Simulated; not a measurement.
# Sr2B4Ir3, PBE: a self-consistent calculation at fixed positions

Program: an electronic-structure code (development build), plane waves with its own PAW datasets. The cell is a crystal's, with a point defect. It was generated, and needn't be a real material.

## Input

Lengths are in Å, energies in eV and positions fractional. Keys for the starting density, mixing and convergence are left out.

```yaml
crystal:
  lattice:
    - [0.09405, 4.655883, 2.97012]
    - [-0.225402, -4.682638, 3.011866]
    - [5.394367, 0.195507, -3.107841]
  atoms:
    - { symbol: Sr, position: [0.994685, 0.019497, 0.006981] }
    - { symbol: Sr, position: [0.733964, 0.224521, 0.495582] }
    - { symbol: B, position: [0.332789, 0.687492, 0.014531] }
    - { symbol: B, position: [0.675891, 0.314538, 0.002535] }
    - { symbol: B, position: [0.414324, 0.534814, 0.487499] }
    - { symbol: B, position: [0.063142, 0.933927, 0.475517] }
    - { symbol: Ir, position: [0.328491, 0.348989, 0.715912] }
    - { symbol: Ir, position: [0.375745, 0.877171, 0.773553] }
    - { symbol: Ir, position: [0.121179, 0.645492, 0.248509] }
kpoints:
  mp_grid: { grid: [4, 4, 4], shift: [0.5, 0.0, 0.5] }
magnetization:
  spin_polarized: false
scf:
  occupations: { method: fermi_dirac }
  lower_state_search: "off"
hamiltonian:
  pseudopotentials: { kind: paw }
  xc: pbe
basis:
  ecutwfc: 420
```

## Result

- Free energy: -43519.2964 eV per cell, -4835.4774 eV per atom (its zero depends on the PAW datasets)
- Energy extrapolated to zero smearing: -43519.2445 eV per cell
- Valence electrons: 83
- k-points at the start of the run: 32
- Spin: not polarised

Electrons near each atom are the smooth valence density's integral over a sphere (radii in Å: Sr 1.40, B 1.15, Ir 1.40). The spheres may overlap, only waves up to 11 Å⁻¹ are summed, and the values aren't ionic charges.

| Atom | Electrons |
|---|---|
| Sr 1 | 8.16 |
| Sr 2 | 8.14 |
| B 3 | 2.97 |
| B 4 | 2.89 |
| B 5 | 2.75 |
| B 6 | 3.27 |
| Ir 7 | 16.45 |
| Ir 8 | 16.32 |
| Ir 9 | 16.38 |

Long-wave Fourier components of the smooth valence density, as its integral over the cell times exp(-iG·r), in electrons:

| h k l | d, Å | Re | Im |
|---|---|---|---|
| 0 0 1 | 5.316 | -0.69 | 12.3 |
| 0 1 -1 | 4.695 | -4.98 | -1.28 |
| 1 -1 0 | 4.661 | -13.1 | 1.00 |
| 1 0 0 | 4.537 | -1.88 | -25.2 |
| 1 0 -1 | 4.537 | -5.98 | 21.9 |
| 0 1 0 | 4.435 | -0.36 | 2.79 |
| 1 -1 1 | 3.629 | -0.96 | 11.3 |
| 1 -1 -1 | 3.392 | 5.04 | -10.2 |
| 0 1 -2 | 3.006 | 13.9 | -16.2 |
| 1 1 -1 | 2.989 | -9.85 | 0.94 |
| 1 0 1 | 2.895 | 11.8 | -20.6 |
| 1 0 -2 | 2.894 | 8.38 | 24.5 |
| 0 1 1 | 2.805 | 13.3 | 12.6 |
| 1 -2 1 | 2.730 | 2.52 | -10.3 |

This state isn't known to be the ground state.
